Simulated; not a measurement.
# Cl3Ni, PBE with spin-orbit coupling: a self-consistent calculation at fixed positions

Program: an electronic-structure code (development build), plane waves with its own PAW datasets. The cell is a known structure type with other elements put in, at an estimated volume. It was generated, and needn't be a real material.

## Input

Lengths are in Å, energies in eV and positions fractional. Keys for the starting density, mixing and convergence are left out.

```yaml
crystal:
  lattice:
    - [4.881393, 0.0, 0.0]
    - [0.0, 4.881393, 0.0]
    - [0.0, 0.0, 4.881393]
  atoms:
    - { symbol: Cl, position: [0.5, 0.0, 0.0] }
    - { symbol: Cl, position: [0.0, 0.5, 0.0] }
    - { symbol: Cl, position: [0.0, 0.0, 0.5] }
    - { symbol: Ni, position: [0.0, 0.0, 0.0], spin: 2, spin_axis: [0.0, 0.0, 1.0] }
kpoints:
  mp_grid: { grid: [4, 4, 4], shift: [0.0, 0.0, 0.0] }
magnetization:
  noncollinear: true
  spin_orbit: true
scf:
  occupations: { method: fermi_dirac }
hamiltonian:
  pseudopotentials: { kind: paw_fr }
  xc: pbe
basis:
  ecutwfc: 420
```

## Result

- Free energy: -9079.2523 eV per cell, -2269.8131 eV per atom (its zero depends on the PAW datasets)
- Energy extrapolated to zero smearing: -9079.1699 eV per cell
- Valence electrons: 39
- k-points at the start of the run: 18
- Spin: spinor wavefunctions, with every site's spin moment under 0.01 μB

Electrons near each atom are the smooth valence density's integral over a sphere (radii in Å: Cl 1.28, Ni 1.38). The spheres may overlap, only waves up to 11 Å⁻¹ are summed, and the values aren't ionic charges.

| Atom | Electrons |
|---|---|
| Cl 1 | 6.08 |
| Cl 2 | 6.08 |
| Cl 3 | 6.08 |
| Ni 4 | 17.15 |

Long-wave Fourier components of the smooth valence density, as its integral over the cell times exp(-iG·r), in electrons:

| h k l | d, Å | Re | Im |
|---|---|---|---|
| 0 0 1 | 4.881 | 21.0 | 0.00 |
| 0 1 0 | 4.881 | 21.0 | 0.00 |
| 1 0 0 | 4.881 | 21.0 | 0.00 |
| 0 1 1 | 3.452 | 10.1 | 0.00 |
| 0 1 -1 | 3.452 | 10.1 | 0.00 |
| 1 0 1 | 3.452 | 10.1 | 0.00 |
| 1 0 -1 | 3.452 | 10.1 | 0.00 |
| 1 1 0 | 3.452 | 10.1 | 0.00 |
| 1 -1 0 | 3.452 | 10.1 | 0.00 |
| 1 1 1 | 2.818 | 3.67 | 0.00 |
| 1 1 -1 | 2.818 | 3.67 | 0.00 |
| 1 -1 1 | 2.818 | 3.67 | 0.00 |
| 1 -1 -1 | 2.818 | 3.67 | 0.00 |
| 0 0 2 | 2.441 | 19.2 | 0.00 |

This state isn't known to be the ground state.
